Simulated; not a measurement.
# I4P2Rb2Na4, r2SCAN: a self-consistent calculation at fixed positions

Program: an electronic-structure code (development build), plane waves with its own PAW datasets. The cell is a known structure type with other elements put in, at an estimated volume. It was generated, and needn't be a real material.

## Input

Lengths are in Å, energies in eV and positions fractional. Keys for the starting density, mixing and convergence are left out.

```yaml
crystal:
  lattice:
    - [11.464256, 0.0, 0.0]
    - [0.0, 6.455602, 0.0]
    - [0.0, 0.0, 4.718919]
  atoms:
    - { symbol: I, position: [0.6563, 0.2745, 0.5] }
    - { symbol: I, position: [0.3437, 0.7255, 0.5] }
    - { symbol: I, position: [0.1563, 0.2255, 0.0] }
    - { symbol: I, position: [0.8437, 0.7745, 0.0] }
    - { symbol: P, position: [0.5, 0.5, 0.5] }
    - { symbol: P, position: [0.0, 0.0, 0.0] }
    - { symbol: Rb, position: [0.5, 0.0, 0.0] }
    - { symbol: Rb, position: [0.0, 0.5, 0.5] }
    - { symbol: Na, position: [0.73, 0.4211, 0.0] }
    - { symbol: Na, position: [0.27, 0.5789, 0.0] }
    - { symbol: Na, position: [0.23, 0.0789, 0.5] }
    - { symbol: Na, position: [0.77, 0.9211, 0.5] }
kpoints:
  mp_grid: { grid: [2, 3, 4], shift: [0.0, 0.5, 0.0] }
magnetization:
  spin_polarized: false
scf:
  occupations: { method: fermi_dirac }
  lower_state_search: "off"
hamiltonian:
  pseudopotentials: { kind: paw }
  xc: r2scan
basis:
  ecutwfc: 500
```

## Result

- Free energy: -44140.5876 eV per cell, -3678.3823 eV per atom (its zero depends on the PAW datasets)
- Energy extrapolated to zero smearing: -44140.5872 eV per cell
- Valence electrons: 132
- k-points at the start of the run: 12
- Spin: not polarised

Electrons near each atom are the smooth valence density's integral over a sphere (radii in Å: I 1.40, P 1.39, Rb 1.40, Na 1.40). The spheres may overlap, only waves up to 11 Å⁻¹ are summed, and the values aren't ionic charges.

| Atom | Electrons |
|---|---|
| I 1 | 15.42 |
| I 2 | 15.42 |
| I 3 | 15.42 |
| I 4 | 15.42 |
| P 5 | 4.85 |
| P 6 | 4.85 |
| Rb 7 | 7.48 |
| Rb 8 | 7.48 |
| Na 9 | 8.49 |
| Na 10 | 8.49 |
| Na 11 | 8.49 |
| Na 12 | 8.49 |

Long-wave Fourier components of the smooth valence density, as its integral over the cell times exp(-iG·r), in electrons:

| h k l | d, Å | Re | Im |
|---|---|---|---|
| 2 0 0 | 5.732 | -31.3 | 0.00 |
| 1 1 0 | 5.625 | 2.73 | 0.00 |
| 1 -1 0 | 5.625 | 2.73 | 0.00 |
| 1 0 1 | 4.364 | 19.7 | 0.00 |
| 1 0 -1 | 4.364 | 19.7 | 0.00 |
| 2 1 0 | 4.286 | -50.2 | 0.00 |
| 2 -1 0 | 4.286 | 50.2 | 0.00 |
| 0 1 1 | 3.810 | -2.04 | 0.00 |
| 0 1 -1 | 3.810 | -2.04 | 0.00 |
| 1 1 1 | 3.615 | -25.0 | 0.00 |
| 1 1 -1 | 3.615 | -25.0 | 0.00 |
| 1 -1 1 | 3.615 | 25.0 | 0.00 |
| 1 -1 -1 | 3.615 | 25.0 | 0.00 |
| 3 1 0 | 3.288 | -19.9 | 0.00 |

This state isn't known to be the ground state.
